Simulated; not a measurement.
# Zr6Al2Zn, LDA: a self-consistent calculation at fixed positions

Program: an electronic-structure code (development build), plane waves with its own PAW datasets. The cell is a known structure type with other elements put in, then strained and with its atoms displaced. It was generated, and needn't be a real material.

## Input

Lengths are in Å, energies in eV and positions fractional. Keys for the starting density, mixing and convergence are left out.

```yaml
crystal:
  lattice:
    - [8.136997, 0.032554, -0.010678]
    - [-4.040306, 7.035671, -0.001918]
    - [-0.00453, -0.003555, 3.438198]
  atoms:
    - { symbol: Zr, position: [0.258069, 0.970119, 0.485495] }
    - { symbol: Zr, position: [0.748371, 0.751137, 0.50026] }
    - { symbol: Zr, position: [0.995665, 0.237961, 0.498929] }
    - { symbol: Al, position: [0.356375, 0.676257, 0.514381] }
    - { symbol: Al, position: [0.658363, 0.312033, 0.485298] }
    - { symbol: Zn, position: [0.005953, 0.993128, 0.992657] }
    - { symbol: Zr, position: [0.616152, 0.010608, 0.064551] }
    - { symbol: Zr, position: [0.400462, 0.429465, 0.911823] }
    - { symbol: Zr, position: [0.982259, 0.623341, 0.024017] }
kpoints:
  mp_grid: { grid: [3, 3, 5], shift: [0.0, 0.5, 0.0] }
magnetization:
  spin_polarized: false
scf:
  occupations: { method: gaussian, width: 0.023 }
  lower_state_search: "off"
hamiltonian:
  pseudopotentials: { kind: paw }
  xc: lda
basis:
  ecutwfc: 420
```

## Result

- Free energy: -28736.9551 eV per cell, -3192.9950 eV per atom (its zero depends on the PAW datasets)
- Energy extrapolated to zero smearing: -28736.9540 eV per cell
- Valence electrons: 90
- k-points at the start of the run: 23
- Spin: not polarised

Electrons near each atom are the smooth valence density's integral over a sphere (radii in Å: Zr 1.40, Al 1.40, Zn 1.40). The spheres may overlap, only waves up to 11 Å⁻¹ are summed, and the values aren't ionic charges.

| Atom | Electrons |
|---|---|
| Zr 1 | 10.02 |
| Zr 2 | 10.10 |
| Zr 3 | 10.00 |
| Al 4 | 2.20 |
| Al 5 | 2.09 |
| Zn 6 | 11.75 |
| Zr 7 | 10.04 |
| Zr 8 | 9.96 |
| Zr 9 | 9.95 |

Long-wave Fourier components of the smooth valence density, as its integral over the cell times exp(-iG·r), in electrons:

| h k l | d, Å | Re | Im |
|---|---|---|---|
| 1 0 0 | 7.072 | 12.4 | 2.02 |
| 0 1 0 | 7.052 | 13.9 | 4.54 |
| 1 -1 0 | 7.024 | 12.7 | -0.01 |
| 1 1 0 | 4.085 | -1.65 | 1.82 |
| 2 -1 0 | 4.068 | -3.71 | -3.64 |
| 1 -2 0 | 4.057 | -13.7 | -1.30 |
| 2 0 0 | 3.536 | 11.4 | 1.52 |
| 0 2 0 | 3.526 | 12.0 | -0.26 |
| 2 -2 0 | 3.512 | 8.78 | 5.39 |
| 0 0 1 | 3.438 | 5.57 | -0.38 |
| 1 0 -1 | 3.096 | -1.92 | 2.14 |
| 0 1 -1 | 3.093 | -2.55 | 5.62 |
| 1 -1 -1 | 3.090 | 1.48 | -7.48 |
| 1 0 1 | 3.088 | 4.36 | -0.51 |

This state isn't known to be the ground state.
